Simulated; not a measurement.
# ZrBi, r2SCAN: a self-consistent calculation at fixed positions

Program: an electronic-structure code (development build), plane waves with its own PAW datasets. The cell is a known structure type with other elements put in, then strained and with its atoms displaced. It was generated, and needn't be a real material.

## Input

Lengths are in Å, energies in eV and positions fractional. Keys for the starting density, mixing and convergence are left out.

```yaml
crystal:
  lattice:
    - [-0.005934, 2.981723, 2.976269]
    - [2.93339, -0.007567, 2.977902]
    - [2.926719, 2.976686, -0.000897]
  atoms:
    - { symbol: Zr, position: [0.997175, 0.973818, 0.941308] }
    - { symbol: Bi, position: [0.489865, 0.428656, 0.540133] }
kpoints:
  mp_grid: { grid: [5, 5, 5], shift: [0.0, 0.0, 0.0] }
magnetization:
  spin_polarized: false
scf:
  occupations: { method: cold, width: 0.0354 }
  lower_state_search: "off"
hamiltonian:
  pseudopotentials: { kind: paw }
  xc: r2scan
basis:
  ecutwfc: 500
```

## Result

- Free energy: -16606.2115 eV per cell, -8303.1057 eV per atom (its zero depends on the PAW datasets)
- Energy extrapolated to zero smearing: -16606.2114 eV per cell
- Valence electrons: 27
- k-points at the start of the run: 63
- Spin: not polarised

Electrons near each atom are the smooth valence density's integral over a sphere (radii in Å: Zr 1.40, Bi 1.40). The spheres may overlap, only waves up to 11 Å⁻¹ are summed, and the values aren't ionic charges.

| Atom | Electrons |
|---|---|
| Zr 1 | 10.01 |
| Bi 2 | 13.22 |

Long-wave Fourier components of the smooth valence density, as its integral over the cell times exp(-iG·r), in electrons:

| h k l | d, Å | Re | Im |
|---|---|---|---|
| 0 1 0 | 3.429 | -1.51 | -2.85 |
| 1 0 0 | 3.426 | -2.30 | -0.46 |
| 0 0 1 | 3.419 | -2.48 | 4.74 |
| 1 1 1 | 3.417 | -3.02 | 1.22 |
| 1 0 1 | 2.983 | 13.1 | 0.76 |
| 1 1 0 | 2.978 | 12.6 | 4.87 |
| 0 1 1 | 2.933 | 12.4 | 4.41 |
| 0 1 -1 | 2.108 | 7.09 | 2.38 |
| 2 1 1 | 2.107 | 7.46 | 3.39 |
| 1 -1 0 | 2.096 | 7.78 | -2.27 |
| 1 2 1 | 2.090 | 6.17 | 5.31 |
| 1 0 -1 | 2.089 | 7.71 | 0.28 |
| 1 1 2 | 2.087 | 6.77 | 2.76 |
| 1 -1 1 | 1.798 | -0.28 | 2.57 |

This state isn't known to be the ground state.
